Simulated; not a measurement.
# NS2Cl6Sb, r2SCAN: a self-consistent calculation at fixed positions

Program: an electronic-structure code (development build), plane waves with its own PAW datasets. The cell is a slab in vacuum. It was generated, and needn't be a real material.

## Input

Lengths are in Å, energies in eV and positions fractional. Keys for the starting density, mixing and convergence are left out.

```yaml
crystal:
  lattice:
    - [7.000028, 0.0, 0.0]
    - [-0.95712, -7.01545, 0.0]
    - [0.0, 0.0, 13.882999]
  atoms:
    - { symbol: "N", position: [0.275936, 0.716624, 0.190594] }
    - { symbol: S, position: [0.393442, 0.612896, 0.248623] }
    - { symbol: S, position: [0.169301, 0.817035, 0.131226] }
    - { symbol: Cl, position: [0.930789, 0.063248, 0.31176] }
    - { symbol: Cl, position: [0.597192, 0.404988, 0.078237] }
    - { symbol: Sb, position: [0.786011, 0.233582, 0.18897] }
    - { symbol: Cl, position: [0.880318, 0.530079, 0.2875] }
    - { symbol: Cl, position: [0.527154, 0.145303, 0.277568] }
    - { symbol: Cl, position: [0.062621, 0.296113, 0.09416] }
    - { symbol: Cl, position: [0.722626, 0.912373, 0.096738] }
kpoints:
  mp_grid: { grid: [3, 3, 1], shift: [0.5, 0.0, 0.0] }
magnetization:
  spin_polarized: false
scf:
  occupations: { method: fermi_dirac, width: 0.0503 }
  lower_state_search: "off"
hamiltonian:
  pseudopotentials: { kind: paw }
  xc: r2scan
basis:
  ecutwfc: 500
```

## Result

- Free energy: -15199.6336 eV per cell, -1519.9634 eV per atom (its zero depends on the PAW datasets)
- Energy extrapolated to zero smearing: -15199.6336 eV per cell
- Valence electrons: 74
- k-points at the start of the run: 5
- Spin: not polarised

Electrons near each atom are the smooth valence density's integral over a sphere (radii in Å: N 1.02, S 1.32, Cl 1.28, Sb 1.40). The spheres may overlap, only waves up to 11 Å⁻¹ are summed, and the values aren't ionic charges.

| Atom | Electrons |
|---|---|
| N 1 | 5.80 |
| S 2 | 6.11 |
| S 3 | 6.30 |
| Cl 4 | 6.22 |
| Cl 5 | 6.17 |
| Sb 6 | 13.16 |
| Cl 7 | 6.17 |
| Cl 8 | 6.32 |
| Cl 9 | 6.22 |
| Cl 10 | 6.15 |

Long-wave Fourier components of the smooth valence density, as its integral over the cell times exp(-iG·r), in electrons:

| h k l | d, Å | Re | Im |
|---|---|---|---|
| 0 0 1 | 13.883 | 23.0 | -58.2 |
| 0 1 0 | 7.016 | 0.49 | -13.1 |
| 0 0 2 | 6.941 | -25.9 | -24.6 |
| 1 0 0 | 6.936 | 4.38 | 16.2 |
| 0 1 1 | 6.261 | -11.5 | -4.63 |
| 0 1 -1 | 6.261 | 8.57 | -3.06 |
| 1 0 1 | 6.205 | 12.0 | 0.47 |
| 1 0 -1 | 6.205 | -12.8 | 7.76 |
| 1 -1 0 | 5.304 | -16.1 | 7.70 |
| 1 -1 1 | 4.955 | 2.61 | 20.2 |
| 1 -1 -1 | 4.955 | -9.33 | -12.2 |
| 0 1 2 | 4.934 | -4.04 | 5.30 |
| 0 1 -2 | 4.934 | 2.94 | 3.02 |
| 1 0 2 | 4.906 | 2.14 | -4.94 |

This state isn't known to be the ground state.
